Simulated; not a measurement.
# Si4Cu4Tb2Sr, PBE: a self-consistent calculation at fixed positions

Program: an electronic-structure code (development build), plane waves with its own PAW datasets. The cell is a crystal's, with a point defect. It was generated, and needn't be a real material.

## Input

Lengths are in Å, energies in eV and positions fractional. Keys for the starting density, mixing and convergence are left out.

```yaml
crystal:
  lattice:
    - [-0.007083, 0.032421, 4.151827]
    - [0.049008, -6.569727, -0.051326]
    - [6.824448, 3.217272, -2.062008]
  atoms:
    - { symbol: Si, position: [0.183841, 0.72254, 0.433642] }
    - { symbol: Si, position: [0.747986, 0.292366, 0.581206] }
    - { symbol: Cu, position: [0.31254, 0.13459, 0.676123] }
    - { symbol: Cu, position: [0.705575, 0.850589, 0.360476] }
    - { symbol: Cu, position: [0.316228, 0.515289, 0.654511] }
    - { symbol: Cu, position: [0.682229, 0.489668, 0.354137] }
    - { symbol: Si, position: [0.483462, 0.83487, 0.013069] }
    - { symbol: Si, position: [0.449545, 0.142217, 0.976486] }
    - { symbol: Tb, position: [0.100953, 0.109467, 0.23865] }
    - { symbol: Sr, position: [0.898739, 0.895888, 0.776079] }
    - { symbol: Tb, position: [0.972412, 0.521261, 0.994309] }
kpoints:
  mp_grid: { grid: [5, 3, 3], shift: [0.5, 0.5, 0.5] }
magnetization:
  spin_polarized: false
scf:
  occupations: { method: fermi_dirac }
  lower_state_search: "off"
hamiltonian:
  pseudopotentials: { kind: paw }
  xc: pbe
basis:
  ecutwfc: 420
```

## Result

- Free energy: -52467.7501 eV per cell, -4769.7955 eV per atom (its zero depends on the PAW datasets)
- Energy extrapolated to zero smearing: -52466.9054 eV per cell
- Valence electrons: 140
- k-points at the start of the run: 23
- Spin: not polarised

Electrons near each atom are the smooth valence density's integral over a sphere (radii in Å: Si 1.40, Cu 1.40, Tb 1.40, Sr 1.40). The spheres may overlap, only waves up to 11 Å⁻¹ are summed, and the values aren't ionic charges.

| Atom | Electrons |
|---|---|
| Si 1 | 3.57 |
| Si 2 | 3.44 |
| Cu 3 | 18.81 |
| Cu 4 | 18.83 |
| Cu 5 | 18.68 |
| Cu 6 | 18.66 |
| Si 7 | 3.79 |
| Si 8 | 3.84 |
| Tb 9 | 17.01 |
| Sr 10 | 8.46 |
| Tb 11 | 16.90 |

Long-wave Fourier components of the smooth valence density, as its integral over the cell times exp(-iG·r), in electrons:

| h k l | d, Å | Re | Im |
|---|---|---|---|
| 0 0 1 | 6.845 | -20.3 | -4.71 |
| 0 1 0 | 5.957 | -8.13 | -1.47 |
| 0 1 -1 | 5.888 | -9.33 | 3.92 |
| 1 0 -1 | 3.976 | -11.4 | 6.08 |
| 1 0 0 | 3.969 | 3.01 | -2.28 |
| 0 1 1 | 3.774 | 7.00 | -5.85 |
| 0 1 -2 | 3.722 | -0.36 | 12.2 |
| 1 -1 0 | 3.534 | 28.2 | -5.95 |
| 1 1 -1 | 3.485 | 20.9 | 1.42 |
| 0 0 2 | 3.422 | -21.8 | 4.19 |
| 0 2 -1 | 3.284 | -11.4 | -7.31 |
| 1 -1 -1 | 3.154 | -23.0 | 4.94 |
| 1 -1 1 | 3.127 | -24.0 | -13.3 |
| 1 1 0 | 3.112 | -20.7 | -7.35 |

This state isn't known to be the ground state.
